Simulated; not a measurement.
# FeCr, PBEsol with spin-orbit coupling: a self-consistent calculation at fixed positions

Program: an electronic-structure code (development build), plane waves with its own PAW datasets. The cell is a known structure type with other elements put in, at an estimated volume, with no exact symmetry. It was generated, and needn't be a real material.

## Input

Lengths are in Å, energies in eV and positions fractional. Keys for the starting density, mixing and convergence are left out.

```yaml
crystal:
  lattice:
    - [2.6502227, 0.07915902, 0.03928522]
    - [0.03352184, 2.53426794, 0.04732835]
    - [0.09320408, -0.08775933, 3.51140774]
  atoms:
    - { symbol: Fe, position: [0.016647129, 0.990195087, 0.97902682], spin: 2.77, spin_axis: [0.0, 0.0, 1.0] }
    - { symbol: Cr, position: [0.493466644, 0.497399138, 0.495335652], spin: 2.08, spin_axis: [1.0, 0.0, 0.0] }
kpoints:
  mp_grid: { grid: [7, 7, 5], shift: [0.5, 0.0, 0.5] }
magnetization:
  noncollinear: true
  spin_orbit: true
scf:
  occupations: { method: cold, width: 0.1404 }
hamiltonian:
  pseudopotentials: { kind: paw_fr }
  xc: pbesol
basis:
  ecutwfc: 420
```

## Result

The moments were held by a constraint that the input above leaves out: spin_locking {"lock_directions": true}.

- Free energy: -7797.9178 eV per cell, -3898.9589 eV per atom (its zero depends on the PAW datasets)
- Energy extrapolated to zero smearing: -7797.9185 eV per cell
- Valence electrons: 30
- k-points at the start of the run: 245
- Spin: spinor wavefunctions
- Total spin moment of the cell: about (0.0, 0.0, 0.7) μB

Electrons near each atom are the smooth valence density's integral over a sphere (radii in Å: Fe 1.40, Cr 1.40). The spheres may overlap, only waves up to 11 Å⁻¹ are summed, and the values aren't ionic charges. The spin moments are the program's own, under a smooth weight round each atom that overlaps its neighbours', so an atom can show some of a neighbour's spin and they needn't add up to the total.

| Atom | Electrons | Spin moment (x, y, z), μB |
|---|---|---|
| Fe 1 | 16.12 | 0.00, 0.00, 0.72 |
| Cr 2 | 13.79 | 0.00, 0.00, 0.01 |

Long-wave Fourier components of the smooth valence density, as its integral over the cell times exp(-iG·r), in electrons:

| h k l | d, Å | Re | Im |
|---|---|---|---|
| 0 0 1 | 3.511 | 2.00 | 1.34 |
| 1 0 0 | 2.647 | 1.98 | -1.47 |
| 0 1 0 | 2.533 | 2.00 | 0.50 |
| 1 0 1 | 2.156 | 16.0 | 0.74 |
| 1 0 -1 | 2.073 | 15.1 | -1.94 |
| 0 1 -1 | 2.062 | 15.3 | -0.69 |
| 0 1 1 | 2.046 | 15.0 | 1.94 |
| 1 1 0 | 1.871 | 13.8 | 0.01 |
| 1 -1 0 | 1.791 | 13.0 | -1.09 |
| 0 0 2 | 1.755 | 12.5 | 2.21 |
| 1 1 1 | 1.667 | 1.59 | 0.16 |
| 1 1 -1 | 1.636 | 1.47 | -1.29 |
| 1 -1 1 | 1.617 | 1.56 | -0.50 |
| 1 -1 -1 | 1.575 | 1.25 | -1.82 |
